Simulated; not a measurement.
# Al7As7, r2SCAN: a self-consistent calculation at fixed positions

Program: an electronic-structure code (development build), plane waves with its own PAW datasets. The cell is a slab in vacuum. It was generated, and needn't be a real material.

## Input

Lengths are in Å, energies in eV and positions fractional. Keys for the starting density, mixing and convergence are left out.

```yaml
crystal:
  lattice:
    - [4.027189, 0.0, 0.0]
    - [-1.883763, -6.52447, 0.0]
    - [0.0, 0.0, 22.537264]
  atoms:
    - { symbol: Al, position: [0.905888, 0.174777, 0.029] }
    - { symbol: Al, position: [0.651677, 0.637558, 0.106139] }
    - { symbol: Al, position: [0.390171, 0.087972, 0.181584] }
    - { symbol: Al, position: [0.128974, 0.55055, 0.257873] }
    - { symbol: Al, position: [0.879446, 0.020328, 0.335128] }
    - { symbol: Al, position: [0.622623, 0.480499, 0.409124] }
    - { symbol: Al, position: [0.375267, 0.935274, 0.484953] }
    - { symbol: As, position: [0.076187, 0.536608, 0.049591] }
    - { symbol: As, position: [0.852051, 0.001546, 0.125434] }
    - { symbol: As, position: [0.578814, 0.459633, 0.199621] }
    - { symbol: As, position: [0.311243, 0.919336, 0.277524] }
    - { symbol: As, position: [0.062811, 0.37093, 0.353194] }
    - { symbol: As, position: [0.805473, 0.84407, 0.429073] }
    - { symbol: As, position: [0.556331, 0.302729, 0.504637] }
kpoints:
  mp_grid: { grid: [5, 3, 1], shift: [0.0, 0.5, 0.0] }
magnetization:
  spin_polarized: false
scf:
  occupations: { method: fermi_dirac, width: 0.0104 }
  lower_state_search: "off"
hamiltonian:
  pseudopotentials: { kind: paw }
  xc: r2scan
basis:
  ecutwfc: 500
```

## Result

- Free energy: -37837.0977 eV per cell, -2702.6498 eV per atom (its zero depends on the PAW datasets)
- Energy extrapolated to zero smearing: -37837.0951 eV per cell
- Valence electrons: 126
- k-points at the start of the run: 8
- Spin: not polarised

Electrons near each atom are the smooth valence density's integral over a sphere (radii in Å: Al 1.40, As 1.40). The spheres may overlap, only waves up to 11 Å⁻¹ are summed, and the values aren't ionic charges.

| Atom | Electrons |
|---|---|
| Al 1 | 1.82 |
| Al 2 | 2.21 |
| Al 3 | 2.19 |
| Al 4 | 2.18 |
| Al 5 | 2.26 |
| Al 6 | 2.18 |
| Al 7 | 1.99 |
| As 8 | 14.19 |
| As 9 | 14.36 |
| As 10 | 14.35 |
| As 11 | 14.35 |
| As 12 | 14.40 |
| As 13 | 14.37 |
| As 14 | 13.94 |

Long-wave Fourier components of the smooth valence density, as its integral over the cell times exp(-iG·r), in electrons:

| h k l | d, Å | Re | Im |
|---|---|---|---|
| 0 0 1 | 22.537 | -11.1 | -73.9 |
| 0 0 2 | 11.269 | 7.16 | -2.27 |
| 0 0 3 | 7.512 | -10.6 | -21.5 |
| 0 1 0 | 6.524 | -6.23 | -5.83 |
| 0 1 1 | 6.267 | -4.89 | 7.68 |
| 0 1 -1 | 6.267 | -7.89 | 8.63 |
| 0 1 2 | 5.646 | -9.61 | -1.44 |
| 0 1 -2 | 5.646 | -4.87 | -7.24 |
| 0 0 4 | 5.634 | 4.85 | -3.70 |
| 0 1 3 | 4.926 | -0.29 | 7.06 |
| 0 1 -3 | 4.926 | -14.0 | 7.14 |
| 0 0 5 | 4.508 | -9.19 | -8.34 |
| 0 1 4 | 4.264 | -14.8 | 2.85 |
| 0 1 -4 | 4.264 | -2.10 | -6.43 |

This state isn't known to be the ground state.
